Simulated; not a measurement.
# Pb2S2, a composed functional: a self-consistent calculation at fixed positions

Program: an electronic-structure code (development build), plane waves with its own PAW datasets. The cell is disordered. It was generated, and needn't be a real material.

## Input

Lengths are in Å, energies in eV and positions fractional. Keys for the starting density, mixing and convergence are left out.

```yaml
crystal:
  lattice:
    - [4.677237, -0.0905, 0.999819]
    - [0.439189, 4.397831, -0.888892]
    - [-0.752883, 0.628582, 4.908815]
  atoms:
    - { symbol: Pb, position: [0.535317, 0.515153, 0.096616] }
    - { symbol: Pb, position: [0.380591, 0.981554, 0.646822] }
    - { symbol: S, position: [0.014322, 0.489398, 0.459357] }
    - { symbol: S, position: [0.962547, 0.987471, 0.128335] }
kpoints:
  mp_grid: { grid: [4, 4, 4], shift: [0.5, 0.0, 0.5] }
magnetization:
  spin_polarized: false
scf:
  occupations: { method: fermi_dirac }
  lower_state_search: "off"
hamiltonian:
  pseudopotentials: { kind: paw }
  xc:
    exchange: { pbe: { weight: 1.0, kappa: 0.631, mu: 0.1756 } }
    correlation: lda
basis:
  ecutwfc: 420
```

## Result

- Free energy: -25662.8870 eV per cell, -6415.7217 eV per atom (its zero depends on the PAW datasets)
- Energy extrapolated to zero smearing: -25662.8491 eV per cell
- Valence electrons: 40
- k-points at the start of the run: 32
- Spin: not polarised

Electrons near each atom are the smooth valence density's integral over a sphere (radii in Å: Pb 1.40, S 1.32). The spheres may overlap, only waves up to 11 Å⁻¹ are summed, and the values aren't ionic charges.

| Atom | Electrons |
|---|---|
| Pb 1 | 11.89 |
| Pb 2 | 11.89 |
| S 3 | 5.13 |
| S 4 | 5.13 |

Long-wave Fourier components of the smooth valence density, as its integral over the cell times exp(-iG·r), in electrons:

| h k l | d, Å | Re | Im |
|---|---|---|---|
| 0 0 1 | 4.979 | 1.11 | -1.91 |
| 1 0 0 | 4.772 | -9.20 | -4.21 |
| 0 1 0 | 4.488 | -0.02 | 2.20 |
| 1 0 1 | 3.551 | 2.19 | 2.58 |
| 0 1 -1 | 3.489 | -6.48 | -9.64 |
| 1 0 -1 | 3.348 | -9.82 | 8.87 |
| 1 1 0 | 3.338 | 2.33 | -7.74 |
| 1 -1 0 | 3.205 | 1.48 | -4.74 |
| 0 1 1 | 3.197 | -6.49 | 9.79 |
| 1 -1 1 | 2.830 | 16.2 | -7.91 |
| 1 1 -1 | 2.804 | 8.38 | 10.2 |
| 1 1 1 | 2.742 | 15.0 | -6.33 |
| 1 -1 -1 | 2.578 | 8.52 | 9.99 |
| 0 0 2 | 2.489 | 1.95 | -12.3 |

This state isn't known to be the ground state.
